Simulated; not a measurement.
# F24Ca4Pb4, r2SCAN: a self-consistent calculation at fixed positions

Program: an electronic-structure code (development build), plane waves with its own PAW datasets. The cell is a slab in vacuum. It was generated, and needn't be a real material.

## Input

Lengths are in Å, energies in eV and positions fractional. Keys for the starting density, mixing and convergence are left out.

```yaml
crystal:
  lattice:
    - [5.808003, 0.0, 0.0]
    - [2.846941, 5.206945, 0.0]
    - [0.0, 0.0, 30.280697]
  atoms:
    - { symbol: F, position: [0.486454, 0.903564, 0.109489] }
    - { symbol: F, position: [0.839614, 0.195872, 0.271955] }
    - { symbol: F, position: [0.167144, 0.446817, 0.433474] }
    - { symbol: F, position: [0.507874, 0.734627, 0.603043] }
    - { symbol: F, position: [0.335353, 0.299132, 0.015463] }
    - { symbol: F, position: [0.61919, 0.572954, 0.186393] }
    - { symbol: F, position: [0.013061, 0.813339, 0.357409] }
    - { symbol: F, position: [0.344264, 0.092343, 0.515181] }
    - { symbol: F, position: [0.75536, 0.278224, 0.027104] }
    - { symbol: F, position: [0.144463, 0.542402, 0.188689] }
    - { symbol: F, position: [0.473447, 0.833421, 0.356773] }
    - { symbol: F, position: [0.837832, 0.087404, 0.524471] }
    - { symbol: F, position: [0.975267, 0.889426, 0.100038] }
    - { symbol: F, position: [0.355739, 0.186924, 0.268469] }
    - { symbol: F, position: [0.665126, 0.481197, 0.429637] }
    - { symbol: F, position: [0.987855, 0.729343, 0.601761] }
    - { symbol: F, position: [0.945686, 0.430533, 0.103523] }
    - { symbol: F, position: [0.313522, 0.681027, 0.271791] }
    - { symbol: F, position: [0.672685, 0.94292, 0.440831] }
    - { symbol: F, position: [0.019006, 0.207911, 0.602907] }
    - { symbol: F, position: [0.30778, 0.756263, 0.019483] }
    - { symbol: F, position: [0.669231, 0.040479, 0.194349] }
    - { symbol: F, position: [0.017433, 0.288194, 0.354914] }
    - { symbol: F, position: [0.314561, 0.584936, 0.519916] }
    - { symbol: Ca, position: [0.83213, 0.735681, 0.151474] }
    - { symbol: Ca, position: [0.17167, 0.018898, 0.310798] }
    - { symbol: Ca, position: [0.484094, 0.267066, 0.473935] }
    - { symbol: Ca, position: [0.842264, 0.55066, 0.642678] }
    - { symbol: Pb, position: [0.120241, 0.083334, 0.066119] }
    - { symbol: Pb, position: [0.503862, 0.36725, 0.229721] }
    - { symbol: Pb, position: [0.844654, 0.604353, 0.395732] }
    - { symbol: Pb, position: [0.137991, 0.928722, 0.562353] }
kpoints:
  mp_grid: { grid: [4, 4, 1], shift: [0.5, 0.5, 0.0] }
magnetization:
  spin_polarized: false
scf:
  occupations: { method: fermi_dirac, width: 0.0116 }
  lower_state_search: "off"
hamiltonian:
  pseudopotentials: { kind: paw }
  xc: r2scan
basis:
  ecutwfc: 500
```

## Result

- Free energy: -74414.1364 eV per cell, -2325.4418 eV per atom (its zero depends on the PAW datasets)
- Energy extrapolated to zero smearing: -74414.1280 eV per cell
- Valence electrons: 264
- k-points at the start of the run: 8
- Spin: not polarised

Electrons near each atom are the smooth valence density's integral over a sphere (radii in Å: F 0.96, Ca 1.40, Pb 1.40). The spheres may overlap, only waves up to 11 Å⁻¹ are summed, and the values aren't ionic charges.

| Atom | Electrons |
|---|---|
| F 1 | 6.68 |
| F 2 | 6.75 |
| F 3 | 6.79 |
| F 4 | 6.73 |
| F 5 | 6.43 |
| F 6 | 6.71 |
| F 7 | 6.66 |
| F 8 | 6.72 |
| F 9 | 6.54 |
| F 10 | 6.75 |
| F 11 | 6.71 |
| F 12 | 6.78 |
| F 13 | 6.76 |
| F 14 | 6.75 |
| F 15 | 6.82 |
| F 16 | 6.76 |
| F 17 | 6.71 |
| F 18 | 6.74 |
| F 19 | 6.75 |
| F 20 | 6.83 |
| F 21 | 6.54 |
| F 22 | 6.77 |
| F 23 | 6.79 |
| F 24 | 6.71 |
| Ca 25 | 8.99 |
| Ca 26 | 9.02 |
| Ca 27 | 9.00 |
| Ca 28 | 8.63 |
| Pb 29 | 11.81 |
| Pb 30 | 12.08 |
| Pb 31 | 12.27 |
| Pb 32 | 12.32 |

Long-wave Fourier components of the smooth valence density, as its integral over the cell times exp(-iG·r), in electrons:

| h k l | d, Å | Re | Im |
|---|---|---|---|
| 0 0 1 | 30.281 | -50.4 | -99.2 |
| 0 0 2 | 15.140 | 32.1 | -42.4 |
| 0 0 3 | 10.094 | -0.90 | 0.68 |
| 0 0 4 | 7.570 | -8.62 | -26.6 |
| 0 0 5 | 6.056 | 25.7 | -16.4 |
| 0 1 0 | 5.207 | 3.42 | 3.28 |
| 0 1 1 | 5.132 | -3.70 | -7.43 |
| 0 1 -1 | 5.132 | 9.08 | -10.5 |
| 1 0 0 | 5.096 | 14.3 | -6.57 |
| 1 1 0 | 5.049 | 4.86 | -12.5 |
| 0 0 6 | 5.047 | -14.5 | -9.77 |
| 1 0 1 | 5.025 | -3.33 | 6.69 |
| 1 0 -1 | 5.025 | -5.46 | -9.28 |
| 1 1 1 | 4.980 | 11.9 | 1.37 |

This state isn't known to be the ground state.
